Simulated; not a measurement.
# Cu2Na2Zn2, a composed functional: a self-consistent calculation at fixed positions

Program: an electronic-structure code (development build), plane waves with its own PAW datasets. The cell is a known structure type with other elements put in, at an estimated volume. It was generated, and needn't be a real material.

## Input

Lengths are in Å, energies in eV and positions fractional. Keys for the starting density, mixing and convergence are left out.

```yaml
crystal:
  lattice:
    - [3.900944, 0.0, 0.0]
    - [0.0, 3.900944, 0.0]
    - [0.0, 0.0, 6.332354]
  atoms:
    - { symbol: Cu, position: [0.75, 0.25, 0.5] }
    - { symbol: Cu, position: [0.25, 0.75, 0.5] }
    - { symbol: Na, position: [0.25, 0.25, 0.166] }
    - { symbol: Na, position: [0.75, 0.75, 0.834] }
    - { symbol: Zn, position: [0.25, 0.25, 0.723] }
    - { symbol: Zn, position: [0.75, 0.75, 0.277] }
kpoints:
  mp_grid: { grid: [5, 5, 3], shift: [0.0, 0.0, 0.0] }
magnetization:
  spin_polarized: false
scf:
  occupations: { method: fermi_dirac }
  lower_state_search: "off"
hamiltonian:
  pseudopotentials: { kind: paw }
  xc: { exchange: r2scan, correlation: pbesol }
basis:
  ecutwfc: 500
```

## Result

- Free energy: -22912.6956 eV per cell, -3818.7826 eV per atom (its zero depends on the PAW datasets)
- Energy extrapolated to zero smearing: -22912.6611 eV per cell
- Valence electrons: 80
- k-points at the start of the run: 12
- Spin: not polarised

Electrons near each atom are the smooth valence density's integral over a sphere (radii in Å: Cu 1.40, Na 1.40, Zn 1.40). The spheres may overlap, only waves up to 11 Å⁻¹ are summed, and the values aren't ionic charges.

| Atom | Electrons |
|---|---|
| Cu 1 | 18.70 |
| Cu 2 | 18.70 |
| Na 3 | 8.41 |
| Na 4 | 8.41 |
| Zn 5 | 11.44 |
| Zn 6 | 11.44 |

Long-wave Fourier components of the smooth valence density, as its integral over the cell times exp(-iG·r), in electrons:

| h k l | d, Å | Re | Im |
|---|---|---|---|
| 0 0 1 | 6.332 | -31.0 | 0.00 |
| 0 1 1 | 3.321 | 5.59 | 0.00 |
| 0 1 -1 | 3.321 | -5.59 | 0.00 |
| 1 0 1 | 3.321 | 5.59 | 0.00 |
| 1 0 -1 | 3.321 | -5.59 | 0.00 |
| 0 0 2 | 3.166 | 6.67 | 0.00 |
| 1 1 0 | 2.758 | -0.89 | 0.00 |
| 1 -1 0 | 2.758 | 0.89 | 0.00 |
| 1 1 1 | 2.529 | -30.3 | 0.00 |
| 1 1 -1 | 2.529 | -30.3 | 0.00 |
| 1 -1 1 | 2.529 | 30.3 | 0.00 |
| 1 -1 -1 | 2.529 | 30.3 | 0.00 |
| 0 1 2 | 2.458 | -15.5 | 0.00 |
| 0 1 -2 | 2.458 | 15.5 | 0.00 |

This state isn't known to be the ground state.
